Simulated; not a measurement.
# Nd4Co4Si2C2, r2SCAN: a self-consistent calculation at fixed positions

Program: an electronic-structure code (development build), plane waves with its own PAW datasets. The cell is a slab in vacuum. It was generated, and needn't be a real material.

## Input

Lengths are in Å, energies in eV and positions fractional. Keys for the starting density, mixing and convergence are left out.

```yaml
crystal:
  lattice:
    - [5.797511, 0.0, 0.0]
    - [-2.658745, 5.002883, 0.0]
    - [0.0, 0.0, 14.98087]
  atoms:
    - { symbol: Nd, position: [0.719332, 0.275481, 0.031083] }
    - { symbol: Nd, position: [0.92334, 0.145746, 0.282305] }
    - { symbol: Nd, position: [0.420417, 0.623597, 0.123333] }
    - { symbol: Nd, position: [0.632125, 0.482339, 0.368063] }
    - { symbol: Co, position: [0.985938, 0.679954, 0.202377] }
    - { symbol: Co, position: [0.178006, 0.52305, 0.444247] }
    - { symbol: Co, position: [0.399458, 0.095047, 0.210525] }
    - { symbol: Co, position: [0.573859, 0.935877, 0.451565] }
    - { symbol: Si, position: [0.093476, 0.924688, 0.083647] }
    - { symbol: Si, position: [0.278995, 0.820078, 0.318823] }
    - { symbol: C, position: [0.651832, 0.363957, 0.214646] }
    - { symbol: C, position: [0.897173, 0.216891, 0.448937] }
kpoints:
  mp_grid: { grid: [4, 4, 1], shift: [0.5, 0.5, 0.0] }
magnetization:
  spin_polarized: false
scf:
  occupations: { method: fermi_dirac }
  lower_state_search: standard
hamiltonian:
  pseudopotentials: { kind: paw }
  xc: r2scan
basis:
  ecutwfc: 500
```

## Result

- Free energy: -51674.0771 eV per cell, -4306.1731 eV per atom (its zero depends on the PAW datasets)
- Energy extrapolated to zero smearing: -51673.2635 eV per cell
- Valence electrons: 140
- k-points at the start of the run: 8
- Spin: not polarised

Electrons near each atom are the smooth valence density's integral over a sphere (radii in Å: Nd 1.40, Co 1.39, Si 1.40, C 1.06). The spheres may overlap, only waves up to 11 Å⁻¹ are summed, and the values aren't ionic charges.

| Atom | Electrons |
|---|---|
| Nd 1 | 11.50 |
| Nd 2 | 11.56 |
| Nd 3 | 11.53 |
| Nd 4 | 11.55 |
| Co 5 | 17.27 |
| Co 6 | 17.03 |
| Co 7 | 17.97 |
| Co 8 | 16.86 |
| Si 9 | 3.34 |
| Si 10 | 3.62 |
| C 11 | 4.32 |
| C 12 | 3.86 |

Long-wave Fourier components of the smooth valence density, as its integral over the cell times exp(-iG·r), in electrons:

| h k l | d, Å | Re | Im |
|---|---|---|---|
| 0 0 1 | 14.981 | -12.9 | -88.7 |
| 0 0 2 | 7.490 | -3.67 | 2.94 |
| 1 0 0 | 5.120 | -10.2 | 3.63 |
| 0 1 0 | 5.003 | -5.69 | -1.01 |
| 0 0 3 | 4.994 | -24.8 | -17.6 |
| 1 -1 0 | 4.911 | -30.6 | 0.33 |
| 1 0 1 | 4.844 | 0.81 | 5.60 |
| 1 0 -1 | 4.844 | 2.79 | 0.65 |
| 0 1 1 | 4.745 | 2.05 | -3.70 |
| 0 1 -1 | 4.745 | 0.43 | -6.72 |
| 1 -1 1 | 4.667 | -7.38 | -16.1 |
| 1 -1 -1 | 4.667 | 19.9 | -40.7 |
| 1 0 2 | 4.227 | -18.5 | 5.64 |
| 1 0 -2 | 4.227 | -3.83 | 5.17 |

This state isn't known to be the ground state.
